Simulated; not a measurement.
# Zn8Th2, a composed functional: a self-consistent calculation at fixed positions

Program: an electronic-structure code (development build), plane waves with its own PAW datasets. The cell is strained, with displaced atoms. It was generated, and needn't be a real material.

## Input

Lengths are in Å, energies in eV and positions fractional. Keys for the starting density, mixing and convergence are left out.

```yaml
crystal:
  lattice:
    - [-2.145999, 2.184277, 5.223064]
    - [4.303461, -0.016216, 0.011417]
    - [2.113567, 6.564341, -5.24119]
  atoms:
    - { symbol: Zn, position: [0.138678, 0.254452, 0.621239] }
    - { symbol: Zn, position: [0.653946, 0.289046, 0.169013] }
    - { symbol: Zn, position: [0.336866, 0.659955, 0.866946] }
    - { symbol: Zn, position: [0.86207, 0.729091, 0.381798] }
    - { symbol: Zn, position: [0.064577, 0.385727, 0.3048] }
    - { symbol: Zn, position: [0.550847, 0.325607, 0.821725] }
    - { symbol: Zn, position: [0.406486, 0.568642, 0.167067] }
    - { symbol: Zn, position: [0.864449, 0.648674, 0.671419] }
    - { symbol: Th, position: [0.027898, 0.99807, 0.991782] }
    - { symbol: Th, position: [0.484727, 0.918884, 0.507843] }
kpoints:
  mp_grid: { grid: [4, 5, 3], shift: [0.0, 0.5, 0.5] }
magnetization:
  spin_polarized: false
scf:
  occupations: { method: fermi_dirac, width: 0.1094 }
  lower_state_search: "off"
hamiltonian:
  pseudopotentials: { kind: paw }
  xc: { exchange: { rpbe: 0.45, rpw86: 0.55 }, correlation: lyp }
basis:
  ecutwfc: 420
```

## Result

- Free energy: -53256.4137 eV per cell, -5325.6414 eV per atom (its zero depends on the PAW datasets)
- Energy extrapolated to zero smearing: -53256.3025 eV per cell
- Valence electrons: 120
- k-points at the start of the run: 31
- Spin: not polarised

Electrons near each atom are the smooth valence density's integral over a sphere (radii in Å: Zn 1.40, Th 1.40). The spheres may overlap, only waves up to 11 Å⁻¹ are summed, and the values aren't ionic charges.

| Atom | Electrons |
|---|---|
| Zn 1 | 11.38 |
| Zn 2 | 11.51 |
| Zn 3 | 11.47 |
| Zn 4 | 11.39 |
| Zn 5 | 11.56 |
| Zn 6 | 11.44 |
| Zn 7 | 11.56 |
| Zn 8 | 11.53 |
| Th 9 | 8.47 |
| Th 10 | 8.48 |

Long-wave Fourier components of the smooth valence density, as the integral over the cell of the density times exp(-iG·r), in electrons:

| h k l | d, Å | Re | Im |
|---|---|---|---|
| 0 0 1 | 8.084 | -2.05 | -0.62 |
| 1 0 0 | 5.444 | -0.10 | -1.35 |
| 1 0 -1 | 5.233 | -22.4 | -3.21 |
| 0 0 2 | 4.042 | -16.5 | -1.30 |
| 1 0 1 | 4.030 | -11.5 | -8.74 |
| 0 1 0 | 3.987 | -24.2 | -1.42 |
| 1 -1 -1 | 3.973 | -11.3 | -4.94 |
| 1 -1 0 | 3.804 | 7.74 | -0.09 |
| 0 1 1 | 3.788 | -6.61 | -0.33 |
| 1 0 -2 | 3.783 | 1.67 | -5.72 |
| 0 1 -1 | 3.396 | -1.06 | -9.07 |
| 1 -1 -2 | 3.367 | 3.13 | 9.50 |
| 1 -1 1 | 3.079 | 5.29 | 6.71 |
| 0 1 2 | 3.056 | 9.91 | 9.54 |

This state isn't known to be the ground state.
